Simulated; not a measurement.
# Tm3Ge4Li3Hf, a composed functional: a self-consistent calculation at fixed positions

Program: an electronic-structure code (development build), plane waves with its own PAW datasets. The cell is a crystal's, with a point defect. It was generated, and needn't be a real material.

## Input

Lengths are in Å, energies in eV and positions fractional. Keys for the starting density, mixing and convergence are left out.

```yaml
crystal:
  lattice:
    - [-0.008689, 6.665424, -0.018417]
    - [4.331413, -0.005637, 0.008767]
    - [2.146807, 3.34973, -7.04907]
  atoms:
    - { symbol: Tm, position: [0.021754, 0.997226, 0.993241] }
    - { symbol: Tm, position: [0.354291, 0.861718, 0.283022] }
    - { symbol: Tm, position: [0.61576, 0.116323, 0.735266] }
    - { symbol: Ge, position: [0.677482, 0.507933, 0.005795] }
    - { symbol: Ge, position: [0.319257, 0.48658, 0.998872] }
    - { symbol: Ge, position: [0.204205, 0.221694, 0.576683] }
    - { symbol: Ge, position: [0.78001, 0.762526, 0.427943] }
    - { symbol: Li, position: [0.632855, 0.316734, 0.334878] }
    - { symbol: Hf, position: [0.011302, 0.346963, 0.355952] }
    - { symbol: Li, position: [0.364809, 0.672273, 0.653217] }
    - { symbol: Li, position: [0.959114, 0.654469, 0.656472] }
kpoints:
  mp_grid: { grid: [3, 4, 3], shift: [0.5, 0.0, 0.5] }
magnetization:
  spin_polarized: false
scf:
  occupations: { method: fermi_dirac }
  lower_state_search: "off"
hamiltonian:
  pseudopotentials: { kind: paw }
  xc: { exchange: rpbe, correlation: lda }
basis:
  ecutwfc: 420
```

## Result

- Free energy: -72801.8915 eV per cell, -6618.3538 eV per atom (its zero depends on the PAW datasets)
- Energy extrapolated to zero smearing: -72801.3488 eV per cell
- Valence electrons: 160
- k-points at the start of the run: 19
- Spin: not polarised

Electrons near each atom are the smooth valence density's integral over a sphere (radii in Å: Tm 1.40, Ge 1.40, Li 1.40, Hf 1.40). The spheres may overlap, only waves up to 11 Å⁻¹ are summed, and the values aren't ionic charges.

| Atom | Electrons |
|---|---|
| Tm 1 | 20.89 |
| Tm 2 | 21.00 |
| Tm 3 | 20.96 |
| Ge 4 | 13.16 |
| Ge 5 | 13.30 |
| Ge 6 | 13.25 |
| Ge 7 | 13.40 |
| Li 8 | 3.14 |
| Hf 9 | 24.35 |
| Li 10 | 3.04 |
| Li 11 | 3.11 |

Long-wave Fourier components of the smooth valence density, as its integral over the cell times exp(-iG·r), in electrons:

| h k l | d, Å | Re | Im |
|---|---|---|---|
| 0 0 1 | 7.044 | -1.59 | -15.4 |
| 1 0 1 | 6.038 | -22.2 | -17.8 |
| 1 0 0 | 6.012 | 9.80 | -6.26 |
| 0 1 0 | 4.145 | 9.08 | -13.3 |
| 0 1 1 | 4.135 | 16.4 | 19.1 |
| 1 0 2 | 3.849 | 20.6 | 15.7 |
| 1 0 -1 | 3.829 | 9.28 | 14.6 |
| 1 -1 0 | 3.636 | 2.20 | 11.1 |
| 1 1 1 | 3.628 | 6.11 | 13.7 |
| 0 0 2 | 3.522 | 11.4 | 20.8 |
| 2 0 1 | 3.333 | 38.2 | -9.89 |
| 1 -1 1 | 3.240 | 28.8 | -3.73 |
| 1 1 0 | 3.226 | -2.70 | -16.0 |
| 1 1 2 | 3.225 | 29.8 | -8.60 |

This state isn't known to be the ground state.
